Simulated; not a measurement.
# Al2HgS3, a composed functional: a self-consistent calculation at fixed positions

Program: an electronic-structure code (development build), plane waves with its own PAW datasets. The cell is a crystal's, with a point defect. It was generated, and needn't be a real material.

## Input

Lengths are in Å, energies in eV and positions fractional. Keys for the starting density, mixing and convergence are left out.

```yaml
crystal:
  lattice:
    - [-0.056808, 5.178917, 0.12029]
    - [5.589154, -0.056808, -0.077686]
    - [2.838791, 2.448611, -5.196613]
  atoms:
    - { symbol: Al, position: [0.503008, 0.499153, 0.005704] }
    - { symbol: Hg, position: [0.999188, 0.007125, 0.999622] }
    - { symbol: Al, position: [0.753111, 0.235334, 0.50675] }
    - { symbol: S, position: [0.391027, 0.410863, 0.730988] }
    - { symbol: S, position: [0.580925, 0.119642, 0.274359] }
    - { symbol: S, position: [0.14094, 0.599665, 0.262034] }
kpoints:
  mp_grid: { grid: [4, 4, 4], shift: [0.0, 0.0, 0.5] }
magnetization:
  spin_polarized: false
scf:
  occupations: { method: cold, width: 0.0531 }
  lower_state_search: "off"
hamiltonian:
  pseudopotentials: { kind: paw }
  xc: { exchange: { rpw86: 0.87, pbe: 0.13 }, correlation: pbesol }
total_charge: -1
basis:
  ecutwfc: 420
```

## Result

- Free energy: -17745.7007 eV per cell, -2957.6168 eV per atom (its zero depends on the PAW datasets)
- Energy extrapolated to zero smearing: -17745.7002 eV per cell
- Valence electrons: 45
- k-points at the start of the run: 32
- Spin: not polarised

Electrons near each atom are the smooth valence density's integral over a sphere (radii in Å: Al 1.40, Hg 1.40, S 1.32). The spheres may overlap, only waves up to 11 Å⁻¹ are summed, and the values aren't ionic charges.

| Atom | Electrons |
|---|---|
| Al 1 | 2.38 |
| Hg 2 | 18.74 |
| Al 3 | 2.16 |
| S 4 | 5.49 |
| S 5 | 5.53 |
| S 6 | 5.52 |

Long-wave Fourier components of the smooth valence density, as its integral over the cell times exp(-iG·r), in electrons:

| h k l | d, Å | Re | Im |
|---|---|---|---|
| 0 0 1 | 5.213 | 15.2 | -4.36 |
| 0 1 1 | 4.981 | 17.1 | -1.85 |
| 0 1 0 | 4.870 | 11.0 | -4.96 |
| 1 0 0 | 4.719 | 10.4 | -2.39 |
| 1 0 1 | 4.555 | 16.7 | -3.09 |
| 1 -1 0 | 3.835 | 11.3 | 1.43 |
| 1 1 1 | 3.759 | 18.2 | 0.72 |
| 1 -1 -1 | 3.168 | 14.9 | -8.06 |
| 1 1 0 | 3.069 | 13.7 | 7.70 |
| 1 1 2 | 3.029 | 13.0 | -8.69 |
| 1 -1 1 | 3.016 | 13.5 | 8.52 |
| 0 1 2 | 2.987 | 14.4 | 1.52 |
| 1 0 -1 | 2.946 | 11.5 | 1.21 |
| 0 1 -1 | 2.916 | 10.8 | 1.85 |

This state isn't known to be the ground state.
